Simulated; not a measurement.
# TmPr, a composed functional: a self-consistent calculation at fixed positions

Program: an electronic-structure code (development build), plane waves with its own PAW datasets. The cell is a known structure type with other elements put in, at an estimated volume. It was generated, and needn't be a real material.

## Input

Lengths are in Å, energies in eV and positions fractional. Keys for the starting density, mixing and convergence are left out.

```yaml
crystal:
  lattice:
    - [3.792957, 0.0, 0.0]
    - [0.0, 3.792957, 0.0]
    - [0.0, 0.0, 3.923749]
  atoms:
    - { symbol: Tm, position: [0.0, 0.0, 0.0] }
    - { symbol: Pr, position: [0.5, 0.5, 0.5] }
kpoints:
  mp_grid: { grid: [5, 5, 5], shift: [0.0, 0.0, 0.5] }
magnetization:
  spin_polarized: false
scf:
  occupations: { method: fermi_dirac }
  lower_state_search: "off"
hamiltonian:
  pseudopotentials: { kind: paw }
  xc: { exchange: rpbe, correlation: pbe }
basis:
  ecutwfc: 420
```

## Result

- Free energy: -19867.0278 eV per cell, -9933.5139 eV per atom (its zero depends on the PAW datasets)
- Energy extrapolated to zero smearing: -19866.7303 eV per cell
- Valence electrons: 36
- k-points at the start of the run: 18
- Spin: not polarised

Electrons near each atom are the smooth valence density's integral over a sphere (radii in Å: Tm 1.40, Pr 1.40). The spheres may overlap, only waves up to 11 Å⁻¹ are summed, and the values aren't ionic charges.

| Atom | Electrons |
|---|---|
| Tm 1 | 21.02 |
| Pr 2 | 10.55 |

Long-wave Fourier components of the smooth valence density, as its integral over the cell times exp(-iG·r), in electrons:

| h k l | d, Å | Re | Im |
|---|---|---|---|
| 0 0 1 | 3.924 | 10.3 | 0.00 |
| 0 1 0 | 3.793 | 10.3 | 0.00 |
| 1 0 0 | 3.793 | 10.3 | 0.00 |
| 0 1 1 | 2.727 | 19.6 | 0.00 |
| 0 1 -1 | 2.727 | 19.6 | 0.00 |
| 1 0 1 | 2.727 | 19.6 | 0.00 |
| 1 0 -1 | 2.727 | 19.6 | 0.00 |
| 1 1 0 | 2.682 | 19.3 | 0.00 |
| 1 -1 0 | 2.682 | 19.3 | 0.00 |
| 1 1 1 | 2.214 | 9.57 | 0.00 |
| 1 1 -1 | 2.214 | 9.57 | 0.00 |
| 1 -1 1 | 2.214 | 9.57 | 0.00 |
| 1 -1 -1 | 2.214 | 9.57 | 0.00 |
| 0 0 2 | 1.962 | 13.8 | 0.00 |

This state isn't known to be the ground state.
